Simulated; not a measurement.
# N2GeH6, r2SCAN: a self-consistent calculation at fixed positions

Program: an electronic-structure code (development build), plane waves with its own PAW datasets. The system is an isolated atom, molecule or cluster in a periodic box.

## Input

Lengths are in Å, energies in eV and positions fractional. Keys for the starting density, mixing and convergence are left out.

```yaml
crystal:
  lattice:
    - [13.887596, 0.0, 0.0]
    - [0.0, 14.115209, 0.0]
    - [0.0, 0.0, 14.850656]
  atoms:
    - { symbol: "N", position: [0.530195192, 0.418946006, 0.500816068] }
    - { symbol: "N", position: [0.520030004, 0.411028716, 0.414853228] }
    - { symbol: Ge, position: [0.51029067, 0.535506925, 0.533120551] }
    - { symbol: H, position: [0.598460472, 0.395064536, 0.521749049] }
    - { symbol: H, position: [0.574188905, 0.458324917, 0.375499812] }
    - { symbol: H, position: [0.468127714, 0.435081809, 0.389000705] }
    - { symbol: H, position: [0.401539528, 0.557372637, 0.562620835] }
    - { symbol: H, position: [0.544695602, 0.604935464, 0.465924261] }
    - { symbol: H, position: [0.568342958, 0.55461277, 0.624500188] }
kpoints:
  mp_grid: { grid: [1, 1, 1], shift: [0.0, 0.0, 0.0] }
magnetization:
  spin_polarized: false
scf:
  occupations: { method: gaussian, width: 0.1532 }
  lower_state_search: "off"
hamiltonian:
  pseudopotentials: { kind: paw }
  xc: r2scan
basis:
  ecutwfc: 500
```

## Result

- Free energy: -5165.3509 eV per cell, -573.9279 eV per atom (its zero depends on the PAW datasets)
- Energy extrapolated to zero smearing: -5165.3509 eV per cell
- Valence electrons: 30
- k-points at the start of the run: 1
- Spin: not polarised

Electrons near each atom are the smooth valence density's integral over a sphere (radii in Å: N 1.02, Ge 1.40, H 0.66). The spheres may overlap, only waves up to 11 Å⁻¹ are summed, and the values aren't ionic charges.

| Atom | Electrons |
|---|---|
| N 1 | 5.76 |
| N 2 | 5.82 |
| Ge 3 | 13.98 |
| H 4 | 0.90 |
| H 5 | 0.78 |
| H 6 | 1.27 |
| H 7 | 0.66 |
| H 8 | 0.73 |
| H 9 | 0.67 |

Long-wave Fourier components of the smooth valence density, as its integral over the cell times exp(-iG·r), in electrons:

| h k l | d, Å | Re | Im |
|---|---|---|---|
| 0 0 1 | 14.851 | -27.5 | 0.08 |
| 0 1 0 | 14.115 | -27.0 | -1.98 |
| 1 0 0 | 13.888 | -28.6 | 3.30 |
| 0 1 1 | 10.231 | 22.2 | 1.17 |
| 0 1 -1 | 10.231 | 27.3 | 2.06 |
| 1 0 1 | 10.143 | 26.6 | -2.96 |
| 1 0 -1 | 10.143 | 26.1 | -2.94 |
| 1 1 0 | 9.899 | 26.6 | -0.96 |
| 1 -1 0 | 9.899 | 25.0 | -4.75 |
| 1 1 1 | 8.237 | -22.3 | 1.19 |
| 1 1 -1 | 8.237 | -26.7 | 0.84 |
| 1 -1 1 | 8.237 | -25.6 | 4.66 |
| 1 -1 -1 | 8.237 | -20.4 | 3.50 |
| 0 0 2 | 7.425 | 21.3 | -0.86 |

This state isn't known to be the ground state.
